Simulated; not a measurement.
# Be4C4O8, a composed functional: a self-consistent calculation at fixed positions

Program: an electronic-structure code (development build), plane waves with its own PAW datasets. The cell is a known structure type with other elements put in, at an estimated volume. It was generated, and needn't be a real material.

## Input

Lengths are in Å, energies in eV and positions fractional. Keys for the starting density, mixing and convergence are left out.

```yaml
crystal:
  lattice:
    - [3.085829, 0.0, 0.0]
    - [0.0, 4.658341, 0.0]
    - [-0.498838, 0.0, 9.222967]
  atoms:
    - { symbol: Be, position: [0.30441, 0.0586, 0.35424] }
    - { symbol: Be, position: [0.69559, 0.5586, 0.14576] }
    - { symbol: Be, position: [0.69559, 0.9414, 0.64576] }
    - { symbol: Be, position: [0.30441, 0.4414, 0.85424] }
    - { symbol: C, position: [0.115, 0.0403, 0.06361] }
    - { symbol: C, position: [0.885, 0.5403, 0.43639] }
    - { symbol: C, position: [0.885, 0.9597, 0.93639] }
    - { symbol: C, position: [0.115, 0.4597, 0.56361] }
    - { symbol: O, position: [0.1595, 0.88059, 0.15156] }
    - { symbol: O, position: [0.8405, 0.38059, 0.34844] }
    - { symbol: O, position: [0.8405, 0.11941, 0.84844] }
    - { symbol: O, position: [0.1595, 0.61941, 0.65156] }
    - { symbol: O, position: [0.229, 0.26611, 0.06872] }
    - { symbol: O, position: [0.771, 0.76611, 0.43128] }
    - { symbol: O, position: [0.771, 0.73389, 0.93128] }
    - { symbol: O, position: [0.229, 0.23389, 0.56872] }
kpoints:
  mp_grid: { grid: [6, 4, 2], shift: [0.5, 0.5, 0.5] }
magnetization:
  spin_polarized: false
scf:
  occupations: { method: fermi_dirac }
  lower_state_search: "off"
hamiltonian:
  pseudopotentials: { kind: paw }
  xc: { exchange: { pbe: 0.52, b88: 0.48 }, correlation: pbesol }
basis:
  ecutwfc: 420
```

## Result

- Free energy: -5912.8925 eV per cell, -369.5558 eV per atom (its zero depends on the PAW datasets)
- Energy extrapolated to zero smearing: -5912.8628 eV per cell
- Valence electrons: 72
- k-points at the start of the run: 12
- Spin: not polarised

Electrons near each atom are the smooth valence density's integral over a sphere (radii in Å: Be 1.31, C 1.06, O 0.95). The spheres may overlap, only waves up to 11 Å⁻¹ are summed, and the values aren't ionic charges.

| Atom | Electrons |
|---|---|
| Be 1 | 1.47 |
| Be 2 | 1.47 |
| Be 3 | 1.47 |
| Be 4 | 1.47 |
| C 5 | 7.52 |
| C 6 | 7.52 |
| C 7 | 7.52 |
| C 8 | 7.52 |
| O 9 | 6.30 |
| O 10 | 6.30 |
| O 11 | 6.30 |
| O 12 | 6.30 |
| O 13 | 6.30 |
| O 14 | 6.30 |
| O 15 | 6.30 |
| O 16 | 6.30 |

Long-wave Fourier components of the smooth valence density, as its integral over the cell times exp(-iG·r), in electrons:

| h k l | d, Å | Re | Im |
|---|---|---|---|
| 0 0 2 | 4.612 | 14.5 | 0.00 |
| 0 1 1 | 4.158 | 15.1 | 0.00 |
| 0 1 -1 | 4.158 | 15.1 | 0.00 |
| 0 1 2 | 3.277 | -3.01 | 0.00 |
| 0 1 -2 | 3.277 | 3.01 | 0.00 |
| 1 0 0 | 3.081 | 18.6 | 0.00 |
| 1 0 -2 | 2.628 | 30.7 | 0.00 |
| 1 1 0 | 2.570 | -8.14 | 0.00 |
| 1 -1 0 | 2.570 | 8.14 | 0.00 |
| 0 1 3 | 2.566 | -7.92 | 0.00 |
| 0 1 -3 | 2.566 | -7.92 | 0.00 |
| 1 1 -1 | 2.505 | 17.8 | 0.00 |
| 1 -1 -1 | 2.505 | 17.8 | 0.00 |
| 1 0 2 | 2.500 | -24.1 | 0.00 |

This state isn't known to be the ground state.
